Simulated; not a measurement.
# Li4Al4O8, a composed functional: a self-consistent calculation at fixed positions

Program: an electronic-structure code (development build), plane waves with its own PAW datasets. The cell is disordered. It was generated, and needn't be a real material.

## Input

Lengths are in Å, energies in eV and positions fractional. Keys for the starting density, mixing and convergence are left out.

```yaml
crystal:
  lattice:
    - [5.017361, 0.075028, 0.047489]
    - [-0.778188, 6.75461, -0.720588]
    - [-0.416185, 0.066163, 5.341297]
  atoms:
    - { symbol: Li, position: [0.148291, 0.172102, 0.751772] }
    - { symbol: Li, position: [0.661475, 0.070681, 0.887538] }
    - { symbol: Li, position: [0.841569, 0.578088, 0.471004] }
    - { symbol: Li, position: [0.495307, 0.425097, 0.032868] }
    - { symbol: Al, position: [0.740674, 0.928989, 0.451338] }
    - { symbol: Al, position: [0.31336, 0.451189, 0.477381] }
    - { symbol: Al, position: [0.074337, 0.116175, 0.211958] }
    - { symbol: Al, position: [0.020166, 0.818806, 0.855028] }
    - { symbol: O, position: [0.628333, 0.738975, 0.992323] }
    - { symbol: O, position: [0.989481, 0.539823, 0.023666] }
    - { symbol: O, position: [0.053498, 0.794836, 0.253305] }
    - { symbol: O, position: [0.747467, 0.278174, 0.299637] }
    - { symbol: O, position: [0.79443, 0.312258, 0.658685] }
    - { symbol: O, position: [0.493899, 0.180568, 0.539898] }
    - { symbol: O, position: [0.30891, 0.941488, 0.456177] }
    - { symbol: O, position: [0.481409, 0.084466, 0.231553] }
kpoints:
  mp_grid: { grid: [4, 3, 4], shift: [0.5, 0.5, 0.0] }
magnetization:
  spin_polarized: false
scf:
  occupations: { method: fermi_dirac, width: 0.0183 }
  lower_state_search: "off"
hamiltonian:
  pseudopotentials: { kind: paw }
  xc: { exchange: b88, correlation: lyp }
basis:
  ecutwfc: 420
```

## Result

- Free energy: -7518.1256 eV per cell, -469.8829 eV per atom (its zero depends on the PAW datasets)
- Energy extrapolated to zero smearing: -7518.1217 eV per cell
- Valence electrons: 72
- k-points at the start of the run: 24
- Spin: not polarised

Electrons near each atom are the smooth valence density's integral over a sphere (radii in Å: Li 1.40, Al 1.40, O 0.95). The spheres may overlap, only waves up to 11 Å⁻¹ are summed, and the values aren't ionic charges.

| Atom | Electrons |
|---|---|
| Li 1 | 3.10 |
| Li 2 | 3.05 |
| Li 3 | 2.98 |
| Li 4 | 2.67 |
| Al 5 | 2.17 |
| Al 6 | 1.86 |
| Al 7 | 2.39 |
| Al 8 | 2.07 |
| O 9 | 5.46 |
| O 10 | 5.38 |
| O 11 | 5.52 |
| O 12 | 5.53 |
| O 13 | 5.45 |
| O 14 | 5.61 |
| O 15 | 5.54 |
| O 16 | 5.59 |

Long-wave Fourier components of the smooth valence density, as the integral over the cell of the density times exp(-iG·r), in electrons:

| h k l | d, Å | Re | Im |
|---|---|---|---|
| 0 1 0 | 6.774 | 6.30 | -6.68 |
| 0 0 1 | 5.323 | -3.39 | -10.1 |
| 1 0 0 | 4.978 | -2.94 | 8.60 |
| 0 1 -1 | 4.385 | -12.2 | 14.8 |
| 1 -1 0 | 4.232 | -15.8 | -16.7 |
| 0 1 1 | 4.011 | -3.85 | 6.43 |
| 1 1 0 | 3.822 | -3.98 | 0.39 |
| 1 0 -1 | 3.784 | 6.00 | 3.34 |
| 1 0 1 | 3.504 | 1.27 | 4.28 |
| 0 2 0 | 3.387 | -6.36 | -2.37 |
| 1 -1 -1 | 3.326 | 16.3 | 4.22 |
| 1 -1 1 | 3.299 | -1.02 | 15.5 |
| 1 1 -1 | 3.282 | -11.1 | 2.55 |
| 0 2 -1 | 2.984 | 1.84 | -3.28 |

This state isn't known to be the ground state.
